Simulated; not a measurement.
# TlAs, PBE: a self-consistent calculation at fixed positions

Program: an electronic-structure code (development build), plane waves with its own PAW datasets. The cell is a known structure type with other elements put in, then strained and with its atoms displaced. It was generated, and needn't be a real material.

## Input

Lengths are in Å, energies in eV and positions fractional. Keys for the starting density, mixing and convergence are left out.

```yaml
crystal:
  lattice:
    - [-0.01656, 2.899367, 2.927658]
    - [2.902719, -0.011595, 2.922692]
    - [2.924657, 2.91634, -0.033533]
  atoms:
    - { symbol: Tl, position: [0.012061, 0.023761, 0.967137] }
    - { symbol: As, position: [0.20345, 0.239181, 0.2576] }
kpoints:
  mp_grid: { grid: [5, 5, 5], shift: [0.5, 0.0, 0.5] }
magnetization:
  spin_polarized: false
scf:
  occupations: { method: fermi_dirac }
  lower_state_search: "off"
hamiltonian:
  pseudopotentials: { kind: paw }
  xc: pbe
basis:
  ecutwfc: 420
```

## Result

- Free energy: -16299.0754 eV per cell, -8149.5377 eV per atom (its zero depends on the PAW datasets)
- Energy extrapolated to zero smearing: -16299.0750 eV per cell
- Valence electrons: 28
- k-points at the start of the run: 63
- Spin: not polarised

Electrons near each atom are the smooth valence density's integral over a sphere (radii in Å: Tl 1.40, As 1.40). The spheres may overlap, only waves up to 11 Å⁻¹ are summed, and the values aren't ionic charges.

| Atom | Electrons |
|---|---|
| Tl 1 | 11.62 |
| As 2 | 14.41 |

Long-wave Fourier components of the smooth valence density, as its integral over the cell times exp(-iG·r), in electrons:

| h k l | d, Å | Re | Im |
|---|---|---|---|
| 0 0 1 | 3.406 | 7.13 | -9.32 |
| 1 0 0 | 3.380 | 10.8 | -10.9 |
| 0 1 0 | 3.373 | 8.39 | -12.0 |
| 1 1 1 | 3.355 | 4.38 | 10.2 |
| 1 1 0 | 2.942 | -2.74 | -5.01 |
| 0 1 1 | 2.922 | -3.21 | 0.18 |
| 1 0 1 | 2.913 | -2.97 | -1.52 |
| 1 0 -1 | 2.087 | 11.0 | 1.30 |
| 0 1 -1 | 2.080 | 11.2 | -0.59 |
| 1 1 2 | 2.065 | 11.1 | 2.67 |
| 1 -1 0 | 2.061 | 11.2 | 1.92 |
| 2 1 1 | 2.060 | 10.0 | 3.76 |
| 1 2 1 | 2.059 | 10.8 | 2.02 |
| 1 1 -1 | 1.783 | 5.17 | -7.04 |

This state isn't known to be the ground state.
